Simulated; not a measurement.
# In5AuZr, r2SCAN: a self-consistent calculation at fixed positions

Program: an electronic-structure code (development build), plane waves with its own PAW datasets. The cell is a known structure type with other elements put in, then strained and with its atoms displaced. It was generated, and needn't be a real material.

## Input

Lengths are in Å, energies in eV and positions fractional. Keys for the starting density, mixing and convergence are left out.

```yaml
crystal:
  lattice:
    - [4.559049, -0.004317, 0.000877]
    - [-0.004317, 4.598683, -0.01045]
    - [0.00143, -0.017033, 7.481731]
  atoms:
    - { symbol: In, position: [0.986672, 0.517388, 0.290382] }
    - { symbol: In, position: [0.504053, 0.938792, 0.266518] }
    - { symbol: In, position: [0.026644, 0.555384, 0.669878] }
    - { symbol: In, position: [0.515553, 0.963256, 0.717906] }
    - { symbol: Au, position: [0.929513, 0.026528, 0.480201] }
    - { symbol: In, position: [0.602922, 0.502999, 0.005247] }
    - { symbol: Zr, position: [0.965544, 0.06318, 0.020986] }
kpoints:
  mp_grid: { grid: [4, 4, 3], shift: [0.5, 0.5, 0.0] }
magnetization:
  spin_polarized: false
scf:
  occupations: { method: fermi_dirac, width: 0.1487 }
  lower_state_search: "off"
hamiltonian:
  pseudopotentials: { kind: paw }
  xc: r2scan
basis:
  ecutwfc: 500
```

## Result

- Free energy: -45416.7550 eV per cell, -6488.1079 eV per atom (its zero depends on the PAW datasets)
- Energy extrapolated to zero smearing: -45416.6050 eV per cell
- Valence electrons: 96
- k-points at the start of the run: 24
- Spin: not polarised

Electrons near each atom are the smooth valence density's integral over a sphere (radii in Å: In 1.40, Au 1.40, Zr 1.40). The spheres may overlap, only waves up to 11 Å⁻¹ are summed, and the values aren't ionic charges.

| Atom | Electrons |
|---|---|
| In 1 | 11.69 |
| In 2 | 11.68 |
| In 3 | 11.55 |
| In 4 | 11.54 |
| Au 5 | 18.14 |
| In 6 | 11.68 |
| Zr 7 | 10.07 |

Long-wave Fourier components of the smooth valence density, as its integral over the cell times exp(-iG·r), in electrons:

| h k l | d, Å | Re | Im |
|---|---|---|---|
| 0 0 1 | 7.482 | -7.35 | -5.19 |
| 0 1 0 | 4.599 | 12.6 | 4.83 |
| 1 0 0 | 4.559 | 14.0 | 14.9 |
| 0 1 -1 | 3.926 | -11.2 | -2.19 |
| 0 1 1 | 3.910 | -13.4 | -3.81 |
| 1 0 1 | 3.894 | -13.9 | -1.53 |
| 1 0 -1 | 3.893 | -19.1 | 4.67 |
| 0 0 2 | 3.741 | -0.16 | -4.08 |
| 1 -1 0 | 3.241 | -9.03 | 9.01 |
| 1 1 0 | 3.235 | -5.94 | -2.37 |
| 1 -1 1 | 2.978 | 10.3 | -8.93 |
| 1 1 -1 | 2.972 | 12.3 | -9.10 |
| 1 -1 -1 | 2.970 | 7.19 | -6.00 |
| 1 1 1 | 2.966 | 3.03 | -11.2 |

This state isn't known to be the ground state.
